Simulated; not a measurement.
# O8P2Ag2, PBE with spin-orbit coupling: a self-consistent calculation at fixed positions

Program: an electronic-structure code (development build), plane waves with its own PAW datasets. The cell is a known structure type with other elements put in, then strained and with its atoms displaced. It was generated, and needn't be a real material.

## Input

Lengths are in Å, energies in eV and positions fractional. Keys for the starting density, mixing and convergence are left out.

```yaml
crystal:
  lattice:
    - [2.632803, 4.156138, 0.111815]
    - [2.867882, -4.313586, -0.041011]
    - [-0.08482, -0.122618, -6.696878]
  atoms:
    - { symbol: O, position: [0.707565, 0.780131, 0.748131] }
    - { symbol: O, position: [0.286567, 0.220394, 0.247399] }
    - { symbol: O, position: [0.783648, 0.704941, 0.249081] }
    - { symbol: O, position: [0.218926, 0.295503, 0.756791] }
    - { symbol: P, position: [0.352998, 0.648734, 0.756178] }
    - { symbol: P, position: [0.649388, 0.350404, 0.250929] }
    - { symbol: Ag, position: [0.997368, 0.010837, 0.995797] }
    - { symbol: Ag, position: [0.004146, 0.007047, 0.505604] }
    - { symbol: O, position: [0.243887, 0.757279, 0.954717] }
    - { symbol: O, position: [0.755858, 0.255446, 0.450369] }
    - { symbol: O, position: [0.764353, 0.244445, 0.049984] }
    - { symbol: O, position: [0.247767, 0.762559, 0.547272] }
kpoints:
  mp_grid: { grid: [4, 4, 3], shift: [0.0, 0.0, 0.0] }
magnetization:
  noncollinear: true
  spin_orbit: true
scf:
  occupations: { method: methfessel_paxton, width: 0.0859 }
hamiltonian:
  pseudopotentials: { kind: paw_fr }
  xc: pbe
basis:
  ecutwfc: 420
```

## Result

- Free energy: -21229.5095 eV per cell, -1769.1258 eV per atom (its zero depends on the PAW datasets)
- Energy extrapolated to zero smearing: -21229.5110 eV per cell
- Valence electrons: 96
- k-points at the start of the run: 26
- Spin: spinor wavefunctions, with every site's spin moment under 0.01 μB

Electrons near each atom are the smooth valence density's integral over a sphere (radii in Å: O 0.95, P 1.39, Ag 1.40). The spheres may overlap, only waves up to 11 Å⁻¹ are summed, and the values aren't ionic charges.

| Atom | Electrons |
|---|---|
| O 1 | 5.77 |
| O 2 | 5.73 |
| O 3 | 5.66 |
| O 4 | 5.70 |
| P 5 | 7.78 |
| P 6 | 7.95 |
| Ag 7 | 18.11 |
| Ag 8 | 18.03 |
| O 9 | 5.68 |
| O 10 | 5.78 |
| O 11 | 5.69 |
| O 12 | 5.68 |

Long-wave Fourier components of the smooth valence density, as its integral over the cell times exp(-iG·r), in electrons:

| h k l | d, Å | Re | Im |
|---|---|---|---|
| 0 0 1 | 6.692 | 0.43 | 0.79 |
| 0 1 0 | 4.731 | 27.4 | -1.76 |
| 1 0 0 | 4.491 | 27.8 | -0.19 |
| 1 -1 0 | 4.228 | 26.0 | 1.41 |
| 0 1 -1 | 3.867 | 9.85 | -1.60 |
| 0 1 1 | 3.859 | -9.79 | 0.55 |
| 1 0 -1 | 3.804 | -9.24 | -0.31 |
| 1 0 1 | 3.658 | 9.66 | 0.61 |
| 1 -1 -1 | 3.636 | 12.5 | 0.60 |
| 1 -1 1 | 3.515 | -11.8 | 2.68 |
| 0 0 2 | 3.346 | 19.6 | -0.08 |
| 1 1 0 | 2.746 | 25.5 | -2.33 |
| 1 0 -2 | 2.739 | 25.5 | -0.06 |
| 0 1 -2 | 2.735 | 25.5 | -0.48 |

This state isn't known to be the ground state.
